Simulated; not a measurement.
# N5Sb3, a composed functional: a self-consistent calculation at fixed positions

Program: an electronic-structure code (development build), plane waves with its own PAW datasets. The cell is a known structure type with other elements put in, then strained and with its atoms displaced. It was generated, and needn't be a real material.

## Input

Lengths are in Å, energies in eV and positions fractional. Keys for the starting density, mixing and convergence are left out.

```yaml
crystal:
  lattice:
    - [0.04571, 2.935226, -0.036311]
    - [0.008333, -0.061145, 4.973959]
    - [7.134416, 1.610769, -2.492946]
  atoms:
    - { symbol: "N", position: [0.113655, 0.980982, 0.798084] }
    - { symbol: "N", position: [0.884433, 0.188963, 0.192598] }
    - { symbol: "N", position: [0.531418, 0.509387, 0.984381] }
    - { symbol: Sb, position: [0.721772, 0.779495, 0.648441] }
    - { symbol: Sb, position: [0.297469, 0.130921, 0.362731] }
    - { symbol: Sb, position: [0.971688, 0.357161, 0.007024] }
    - { symbol: "N", position: [0.742815, 0.938839, 0.439064] }
    - { symbol: "N", position: [0.20807, 0.512658, 0.53515] }
kpoints:
  mp_grid: { grid: [6, 4, 3], shift: [0.0, 0.5, 0.0] }
magnetization:
  spin_polarized: false
scf:
  occupations: { method: fermi_dirac, width: 0.0306 }
  lower_state_search: "off"
hamiltonian:
  pseudopotentials: { kind: paw }
  xc: { exchange: r2scan, correlation: pbe }
basis:
  ecutwfc: 500
```

## Result

- Free energy: -21411.6018 eV per cell, -2676.4502 eV per atom (its zero depends on the PAW datasets)
- Energy extrapolated to zero smearing: -21411.6018 eV per cell
- Valence electrons: 70
- k-points at the start of the run: 36
- Spin: not polarised

Electrons near each atom are the smooth valence density's integral over a sphere (radii in Å: N 1.02, Sb 1.40). The spheres may overlap, only waves up to 11 Å⁻¹ are summed, and the values aren't ionic charges.

| Atom | Electrons |
|---|---|
| N 1 | 5.30 |
| N 2 | 5.28 |
| N 3 | 5.70 |
| Sb 4 | 14.26 |
| Sb 5 | 14.11 |
| Sb 6 | 15.18 |
| N 7 | 5.27 |
| N 8 | 5.33 |

Long-wave Fourier components of the smooth valence density, as its integral over the cell times exp(-iG·r), in electrons:

| h k l | d, Å | Re | Im |
|---|---|---|---|
| 0 0 1 | 7.113 | -4.47 | -0.19 |
| 0 1 0 | 4.700 | 4.04 | -7.36 |
| 0 1 -1 | 4.689 | 4.21 | -8.87 |
| 0 0 2 | 3.557 | 9.61 | 0.92 |
| 0 1 1 | 3.439 | -29.7 | -14.6 |
| 0 1 -2 | 3.425 | -28.2 | -15.0 |
| 1 0 1 | 2.891 | 1.90 | 3.03 |
| 1 0 0 | 2.855 | 6.85 | 2.57 |
| 1 -1 1 | 2.554 | -10.5 | 7.76 |
| 1 0 2 | 2.531 | 15.5 | -2.23 |
| 1 1 0 | 2.500 | -11.4 | -7.88 |
| 0 2 -1 | 2.486 | 10.3 | 8.58 |
| 0 1 2 | 2.474 | -3.60 | 3.50 |
| 0 1 -3 | 2.465 | -0.26 | 6.30 |

This state isn't known to be the ground state.
